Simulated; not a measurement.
# CsMgC3, a composed functional: a self-consistent calculation at fixed positions

Program: an electronic-structure code (development build), plane waves with its own PAW datasets. The cell is a known structure type with other elements put in, at an estimated volume. It was generated, and needn't be a real material.

## Input

Lengths are in Å, energies in eV and positions fractional. Keys for the starting density, mixing and convergence are left out.

```yaml
crystal:
  lattice:
    - [4.027604, 0.0, 0.0]
    - [0.0, 4.027604, 0.0]
    - [0.0, 0.0, 4.027604]
  atoms:
    - { symbol: Cs, position: [0.5, 0.5, 0.5] }
    - { symbol: Mg, position: [0.0, 0.0, 0.0] }
    - { symbol: C, position: [0.5, 0.0, 0.0] }
    - { symbol: C, position: [0.0, 0.5, 0.0] }
    - { symbol: C, position: [0.0, 0.0, 0.5] }
kpoints:
  mp_grid: { grid: [5, 5, 5], shift: [0.5, 0.5, 0.5] }
magnetization:
  spin_polarized: false
scf:
  occupations: { method: fermi_dirac, width: 0.025 }
  lower_state_search: "off"
hamiltonian:
  pseudopotentials: { kind: paw }
  xc:
    exchange: { pbe: { weight: 1.0, kappa: 0.813, mu: 0.1735 } }
    correlation: { pbe: { weight: 1.0, beta: 0.0478 } }
basis:
  ecutwfc: 420
```

## Result

- Free energy: -8287.1109 eV per cell, -1657.4222 eV per atom (its zero depends on the PAW datasets)
- Energy extrapolated to zero smearing: -8287.0996 eV per cell
- Valence electrons: 31
- k-points at the start of the run: 10
- Spin: not polarised

Electrons near each atom are the smooth valence density's integral over a sphere (radii in Å: Cs 1.40, Mg 1.40, C 1.06). The spheres may overlap, only waves up to 11 Å⁻¹ are summed, and the values aren't ionic charges.

| Atom | Electrons |
|---|---|
| Cs 1 | 6.78 |
| Mg 2 | 10.56 |
| C 3 | 3.34 |
| C 4 | 3.34 |
| C 5 | 3.34 |

Long-wave Fourier components of the smooth valence density, as its integral over the cell times exp(-iG·r), in electrons:

| h k l | d, Å | Re | Im |
|---|---|---|---|
| 0 0 1 | 4.028 | 6.27 | 0.00 |
| 0 1 0 | 4.028 | 6.27 | 0.00 |
| 1 0 0 | 4.028 | 6.27 | 0.00 |
| 0 1 1 | 2.848 | 7.53 | 0.00 |
| 0 1 -1 | 2.848 | 7.53 | 0.00 |
| 1 0 1 | 2.848 | 7.53 | 0.00 |
| 1 0 -1 | 2.848 | 7.53 | 0.00 |
| 1 1 0 | 2.848 | 7.53 | 0.00 |
| 1 -1 0 | 2.848 | 7.53 | 0.00 |
| 1 1 1 | 2.325 | 0.29 | 0.00 |
| 1 1 -1 | 2.325 | 0.29 | 0.00 |
| 1 -1 1 | 2.325 | 0.29 | 0.00 |
| 1 -1 -1 | 2.325 | 0.29 | 0.00 |
| 0 0 2 | 2.014 | 9.75 | 0.00 |

This state isn't known to be the ground state.
